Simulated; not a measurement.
# CaTe, r2SCAN with spin-orbit coupling: a self-consistent calculation at fixed positions

Program: an electronic-structure code (development build), plane waves with its own PAW datasets. The cell is a known structure type with other elements put in, at an estimated volume. It was generated, and needn't be a real material.

## Input

Lengths are in Å, energies in eV and positions fractional. Keys for the starting density, mixing and convergence are left out.

```yaml
crystal:
  lattice:
    - [0.0, 3.241235, 3.241235]
    - [3.241235, 0.0, 3.241235]
    - [3.241235, 3.241235, 0.0]
  atoms:
    - { symbol: Ca, position: [0.0, 0.0, 0.0] }
    - { symbol: Te, position: [0.5, 0.5, 0.5] }
kpoints:
  mp_grid: { grid: [5, 5, 5], shift: [0.0, 0.0, 0.0] }
magnetization:
  noncollinear: true
  spin_orbit: true
scf:
  occupations: { method: methfessel_paxton, width: 0.1696 }
hamiltonian:
  pseudopotentials: { kind: paw_fr }
  xc: r2scan
basis:
  ecutwfc: 500
```

## Result

- Free energy: -8808.3359 eV per cell, -4404.1679 eV per atom (its zero depends on the PAW datasets)
- Energy extrapolated to zero smearing: -8808.3359 eV per cell
- Valence electrons: 26
- k-points at the start of the run: 10
- Spin: spinor wavefunctions, with every site's spin moment under 0.01 μB

Electrons near each atom are the smooth valence density's integral over a sphere (radii in Å: Ca 1.40, Te 1.40). The spheres may overlap, only waves up to 11 Å⁻¹ are summed, and the values aren't ionic charges.

| Atom | Electrons |
|---|---|
| Ca 1 | 8.32 |
| Te 2 | 14.25 |

Long-wave Fourier components of the smooth valence density, as its integral over the cell times exp(-iG·r), in electrons:

| h k l | d, Å | Re | Im |
|---|---|---|---|
| 0 1 0 | 3.743 | -4.71 | 0.00 |
| 1 0 0 | 3.743 | -4.71 | 0.00 |
| 0 0 1 | 3.743 | -4.71 | 0.00 |
| 1 1 1 | 3.743 | -4.71 | 0.00 |
| 0 1 1 | 3.241 | 16.0 | 0.00 |
| 1 0 1 | 3.241 | 16.0 | 0.00 |
| 1 1 0 | 3.241 | 16.0 | 0.00 |
| 0 1 -1 | 2.292 | 11.4 | 0.00 |
| 1 0 -1 | 2.292 | 11.4 | 0.00 |
| 1 -1 0 | 2.292 | 11.4 | 0.00 |
| 1 1 2 | 2.292 | 11.4 | 0.00 |
| 1 2 1 | 2.292 | 11.4 | 0.00 |
| 2 1 1 | 2.292 | 11.4 | 0.00 |
| 1 -1 1 | 1.954 | -2.23 | 0.00 |

This state isn't known to be the ground state.
